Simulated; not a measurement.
# Bi2Eu2Ag2, a composed functional: a self-consistent calculation at fixed positions

Program: an electronic-structure code (development build), plane waves with its own PAW datasets. The cell is a known structure type with other elements put in, at an estimated volume. It was generated, and needn't be a real material.

## Input

Lengths are in Å, energies in eV and positions fractional. Keys for the starting density, mixing and convergence are left out.

```yaml
crystal:
  lattice:
    - [2.40047148, 4.15773868, 0.0]
    - [-2.40047148, 4.15773868, 0.0]
    - [0.0, 0.0, 8.36303223]
  atoms:
    - { symbol: Bi, position: [0.3333, 0.3334, 0.25] }
    - { symbol: Bi, position: [0.6666, 0.6667, 0.75] }
    - { symbol: Eu, position: [0.0, 0.0, 0.0], spin: 4.9 }
    - { symbol: Eu, position: [0.0, 0.0, 0.5], spin: -4.9 }
    - { symbol: Ag, position: [0.3333, 0.3334, 0.75] }
    - { symbol: Ag, position: [0.6666, 0.6667, 0.25] }
  symmetry: { detect: false, time_reversal: true }
kpoints:
  mp_grid: { grid: [3, 3, 1], shift: [0, 0, 0] }
magnetization:
  spin_polarized: true
scf:
  occupations: { method: fermi_dirac }
hamiltonian:
  pseudopotentials: { kind: paw }
  xc: { exchange: pbe, correlation: pbe, exx: { coeff: 0.325 } }
basis:
  ecutwfc: 420
```

## Result

The hybrid ran on the mesh above. Its free energy and density were then corrected to a 4×4×2 mesh, by adding the change that a PBE run showed between the two meshes.

- Free energy: -57521.8889 eV per cell, -9586.9815 eV per atom (its zero depends on the PAW datasets)
- Valence electrons: 102
- k-points at the start of the run: 5
- Spin: collinear
- Total spin moment of the cell: about 0.0 μB

Electrons near each atom are the smooth valence density's integral over a sphere (radii in Å: Bi 1.40, Eu 1.40, Ag 1.40). The spheres may overlap, only waves up to 11 Å⁻¹ are summed, and the values aren't ionic charges. The spin moments are the program's own, from other spheres that don't overlap.

| Atom | Electrons | Spin moment, μB |
|---|---|---|
| Bi 1 | 13.07 | 0.00 |
| Bi 2 | 13.07 | 0.00 |
| Eu 3 | 14.82 | 6.99 |
| Eu 4 | 14.82 | -6.99 |
| Ag 5 | 18.16 | 0.00 |
| Ag 6 | 18.16 | 0.00 |

Long-wave Fourier components of the smooth valence density, as its integral over the cell times exp(-iG·r), in electrons:

| h k l | d, Å | Re | Im |
|---|---|---|---|
| 0 0 2 | 4.181 | -26.9 | 0.00 |
| 1 1 0 | 4.158 | -1.37 | 0.00 |
| 0 1 0 | 4.158 | -1.38 | 0.01 |
| 1 0 0 | 4.158 | -1.38 | -0.01 |
| 1 1 1 | 3.723 | -8.09 | 0.00 |
| 1 1 -1 | 3.723 | 8.09 | 0.00 |
| 0 1 1 | 3.723 | 8.10 | 0.00 |
| 0 1 -1 | 3.723 | -8.10 | 0.00 |
| 1 0 1 | 3.723 | 8.10 | 0.00 |
| 1 0 -1 | 3.723 | -8.10 | 0.00 |
| 1 1 2 | 2.948 | 39.6 | 0.00 |
| 1 1 -2 | 2.948 | 39.6 | 0.00 |
| 0 1 2 | 2.948 | 39.6 | -0.01 |
| 0 1 -2 | 2.948 | 39.6 | -0.01 |

This state isn't known to be the ground state.
